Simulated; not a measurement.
# Ca2Cl4O8S, PBE: a self-consistent calculation at fixed positions

Program: an electronic-structure code (development build), plane waves with its own PAW datasets. The cell is a crystal's, with a point defect. It was generated, and needn't be a real material.

## Input

Lengths are in Å, energies in eV and positions fractional. Keys for the starting density, mixing and convergence are left out.

```yaml
crystal:
  lattice:
    - [6.826353, -0.008914, -0.019794]
    - [-2.32212, 6.191552, 0.009225]
    - [-0.567306, -1.483648, 8.810734]
  atoms:
    - { symbol: Ca, position: [0.110389, 0.980655, 0.261673] }
    - { symbol: Ca, position: [0.885359, 0.016335, 0.734813] }
    - { symbol: Cl, position: [0.28846, 0.73066, 0.056437] }
    - { symbol: Cl, position: [0.719686, 0.286336, 0.951821] }
    - { symbol: Cl, position: [0.752004, 0.753628, 0.413796] }
    - { symbol: Cl, position: [0.242096, 0.231758, 0.579634] }
    - { symbol: O, position: [0.815853, 0.818429, 0.045355] }
    - { symbol: O, position: [0.198326, 0.196814, 0.961129] }
    - { symbol: O, position: [0.982524, 0.292791, 0.268956] }
    - { symbol: O, position: [0.007323, 0.708173, 0.725488] }
    - { symbol: O, position: [0.48946, 0.248707, 0.274758] }
    - { symbol: O, position: [0.516273, 0.771447, 0.737498] }
    - { symbol: O, position: [0.240206, 0.736132, 0.417987] }
    - { symbol: O, position: [0.736428, 0.245683, 0.587888] }
    - { symbol: S, position: [0.394952, 0.974937, 0.654162] }
kpoints:
  mp_grid: { grid: [3, 3, 2], shift: [0.5, 0.5, 0.0] }
magnetization:
  spin_polarized: true
scf:
  occupations: { method: fermi_dirac }
hamiltonian:
  pseudopotentials: { kind: paw }
  xc: pbe
total_charge: -1
basis:
  ecutwfc: 420
```

## Result

- Free energy: -13367.7401 eV per cell, -891.1827 eV per atom (its zero depends on the PAW datasets)
- Energy extrapolated to zero smearing: -13367.6048 eV per cell
- Valence electrons: 103
- k-points at the start of the run: 10
- Spin: collinear
- Total spin moment of the cell: about 10.9 μB

Electrons near each atom are the smooth valence density's integral over a sphere (radii in Å: Ca 1.40, Cl 1.28, O 0.95, S 1.32). The spheres may overlap, only waves up to 11 Å⁻¹ are summed, and the values aren't ionic charges. The spin moments are the program's own, from other spheres that don't overlap.

| Atom | Electrons | Spin moment, μB |
|---|---|---|
| Ca 1 | 8.35 | -0.02 |
| Ca 2 | 8.35 | -0.01 |
| Cl 3 | 6.01 | 0.46 |
| Cl 4 | 6.00 | 0.44 |
| Cl 5 | 6.09 | 0.31 |
| Cl 6 | 6.17 | 0.03 |
| O 7 | 5.16 | 1.48 |
| O 8 | 5.15 | 1.50 |
| O 9 | 5.13 | 1.56 |
| O 10 | 5.18 | 1.34 |
| O 11 | 5.11 | 1.61 |
| O 12 | 5.32 | -0.53 |
| O 13 | 5.18 | 1.16 |
| O 14 | 5.18 | 1.27 |
| S 15 | 4.79 | -0.09 |

Long-wave Fourier components of the smooth valence density, as its integral over the cell times exp(-iG·r), in electrons:

| h k l | d, Å | Re | Im |
|---|---|---|---|
| 0 0 1 | 8.810 | -5.20 | 3.82 |
| 1 0 0 | 6.341 | 10.4 | -2.21 |
| 0 1 0 | 6.103 | 21.1 | 0.99 |
| 1 -1 0 | 5.517 | 4.18 | -2.91 |
| 1 0 -1 | 5.470 | 10.8 | 4.94 |
| 0 1 -1 | 5.458 | 0.74 | -4.93 |
| 1 0 1 | 4.874 | -6.62 | -1.91 |
| 1 -1 1 | 4.772 | -5.97 | -1.70 |
| 0 1 1 | 4.668 | -4.27 | 3.72 |
| 1 -1 -1 | 4.585 | 10.4 | 4.99 |
| 0 0 2 | 4.405 | -8.32 | -4.18 |
| 0 1 -2 | 3.891 | -9.06 | 3.78 |
| 1 0 -2 | 3.842 | -6.62 | -2.09 |
| 1 1 0 | 3.764 | 7.99 | -1.52 |

This state isn't known to be the ground state.
